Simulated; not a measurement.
# NiInF6, a composed functional: a self-consistent calculation at fixed positions

Program: an electronic-structure code (development build), plane waves with its own PAW datasets. The cell is a known structure type with other elements put in, then strained and with its atoms displaced. It was generated, and needn't be a real material.

## Input

Lengths are in Å, energies in eV and positions fractional. Keys for the starting density, mixing and convergence are left out.

```yaml
crystal:
  lattice:
    - [2.630328, 4.569816, -0.004593]
    - [-2.637764, 4.574109, -0.006268]
    - [-2.633794, 1.520547, 4.698735]
  atoms:
    - { symbol: Ni, position: [0.522666, 0.989735, 0.517951] }
    - { symbol: In, position: [0.005026, 0.008553, 0.990304] }
    - { symbol: F, position: [0.442431, 0.544817, 0.259435] }
    - { symbol: F, position: [0.01458, 0.169275, 0.242666] }
    - { symbol: F, position: [0.818935, 0.750202, 0.238232] }
    - { symbol: F, position: [0.583908, 0.440727, 0.750305] }
    - { symbol: F, position: [0.991266, 0.813195, 0.749347] }
    - { symbol: F, position: [0.1738, 0.224008, 0.763215] }
kpoints:
  mp_grid: { grid: [3, 3, 2], shift: [0, 0, 0] }
magnetization:
  spin_polarized: false
scf:
  occupations: { method: gaussian, width: 0.0445 }
hamiltonian:
  pseudopotentials: { kind: paw }
  xc: { exchange: pbe, correlation: pbe, exx: { coeff: 0.189 } }
basis:
  ecutwfc: 420
```

## Result

The hybrid ran on the mesh above. Its free energy and density were then corrected to a 4×5×4 mesh, by adding the change that a PBE run showed between the two meshes.

- Free energy: -16280.5024 eV per cell, -2035.0628 eV per atom (its zero depends on the PAW datasets)
- Valence electrons: 73
- k-points at the start of the run: 10
- Spin: not polarised

Electrons near each atom are the smooth valence density's integral over a sphere (radii in Å: Ni 1.38, In 1.40, F 0.96). The spheres may overlap, only waves up to 11 Å⁻¹ are summed, and the values aren't ionic charges.

| Atom | Electrons |
|---|---|
| Ni 1 | 16.36 |
| In 2 | 12.20 |
| F 3 | 6.61 |
| F 4 | 6.67 |
| F 5 | 6.62 |
| F 6 | 6.66 |
| F 7 | 6.63 |
| F 8 | 6.75 |

Long-wave Fourier components of the smooth valence density, as its integral over the cell times exp(-iG·r), in electrons:

| h k l | d, Å | Re | Im |
|---|---|---|---|
| 0 0 1 | 4.701 | -4.60 | 2.34 |
| 1 1 0 | 4.352 | 0.78 | -1.06 |
| 0 1 1 | 4.343 | 0.21 | 0.90 |
| 1 0 0 | 4.339 | 1.34 | 2.68 |
| 0 1 0 | 3.837 | 18.1 | 0.27 |
| 1 1 1 | 3.832 | 18.3 | -3.24 |
| 1 0 -1 | 3.831 | 19.4 | -1.85 |
| 1 1 -1 | 2.795 | 22.1 | -1.09 |
| 1 0 1 | 2.789 | 24.5 | -2.43 |
| 0 1 2 | 2.789 | 25.2 | -2.16 |
| 1 2 1 | 2.640 | 5.45 | -4.63 |
| 2 1 0 | 2.636 | 5.05 | -3.52 |
| 1 -1 -1 | 2.634 | 7.80 | -0.17 |
| 0 1 -1 | 2.402 | -9.22 | -3.58 |

This state isn't known to be the ground state.
